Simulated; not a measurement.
# Ta2B4, PBE: a self-consistent calculation at fixed positions

Program: an electronic-structure code (development build), plane waves with its own PAW datasets. The cell is strained, with displaced atoms. It was generated, and needn't be a real material.

## Input

Lengths are in Å, energies in eV and positions fractional. Keys for the starting density, mixing and convergence are left out.

```yaml
crystal:
  lattice:
    - [3.042707, -0.013317, -3.147672]
    - [-1.511979, 2.641862, 0.019709]
    - [2.994532, 0.007152, 3.102256]
  atoms:
    - { symbol: Ta, position: [0.002792, 0.027251, 0.016965] }
    - { symbol: Ta, position: [0.491771, 0.010364, 0.464379] }
    - { symbol: B, position: [0.421602, 0.665935, 0.982335] }
    - { symbol: B, position: [0.991672, 0.64544, 0.463199] }
    - { symbol: B, position: [0.113914, 0.306735, 0.572238] }
    - { symbol: B, position: [0.535571, 0.305468, 0.114097] }
kpoints:
  mp_grid: { grid: [5, 7, 5], shift: [0.0, 0.5, 0.0] }
magnetization:
  spin_polarized: false
scf:
  occupations: { method: fermi_dirac }
  lower_state_search: "off"
hamiltonian:
  pseudopotentials: { kind: paw }
  xc: pbe
basis:
  ecutwfc: 420
```

## Result

- Free energy: -20487.1982 eV per cell, -3414.5330 eV per atom (its zero depends on the PAW datasets)
- Energy extrapolated to zero smearing: -20487.1706 eV per cell
- Valence electrons: 38
- k-points at the start of the run: 88
- Spin: not polarised

Electrons near each atom are the smooth valence density's integral over a sphere (radii in Å: Ta 1.40, B 1.15). The spheres may overlap, only waves up to 11 Å⁻¹ are summed, and the values aren't ionic charges.

| Atom | Electrons |
|---|---|
| Ta 1 | 12.05 |
| Ta 2 | 12.43 |
| B 3 | 3.99 |
| B 4 | 3.88 |
| B 5 | 3.88 |
| B 6 | 3.94 |

Long-wave Fourier components of the smooth valence density, as the integral over the cell of the density times exp(-iG·r), in electrons:

| h k l | d, Å | Re | Im |
|---|---|---|---|
| 1 0 0 | 4.034 | -0.23 | -2.37 |
| 0 0 1 | 3.994 | -0.12 | -3.61 |
| 1 0 -1 | 3.125 | 8.10 | -1.27 |
| 1 -1 0 | 2.751 | -0.14 | 0.38 |
| 0 1 -1 | 2.722 | 0.58 | 1.40 |
| 0 1 0 | 2.640 | 9.00 | -1.63 |
| 1 -1 1 | 2.623 | 9.73 | 2.67 |
| 1 0 1 | 2.618 | 7.56 | 1.97 |
| 2 -1 0 | 2.025 | 7.45 | 0.94 |
| 1 -1 -1 | 2.023 | 7.98 | 0.51 |
| 2 0 0 | 2.017 | 8.66 | -0.09 |
| 1 1 -1 | 2.010 | 7.84 | -0.90 |
| 0 0 2 | 1.997 | 7.99 | 0.04 |
| 0 1 -2 | 1.993 | 6.75 | -1.17 |

This state isn't known to be the ground state.
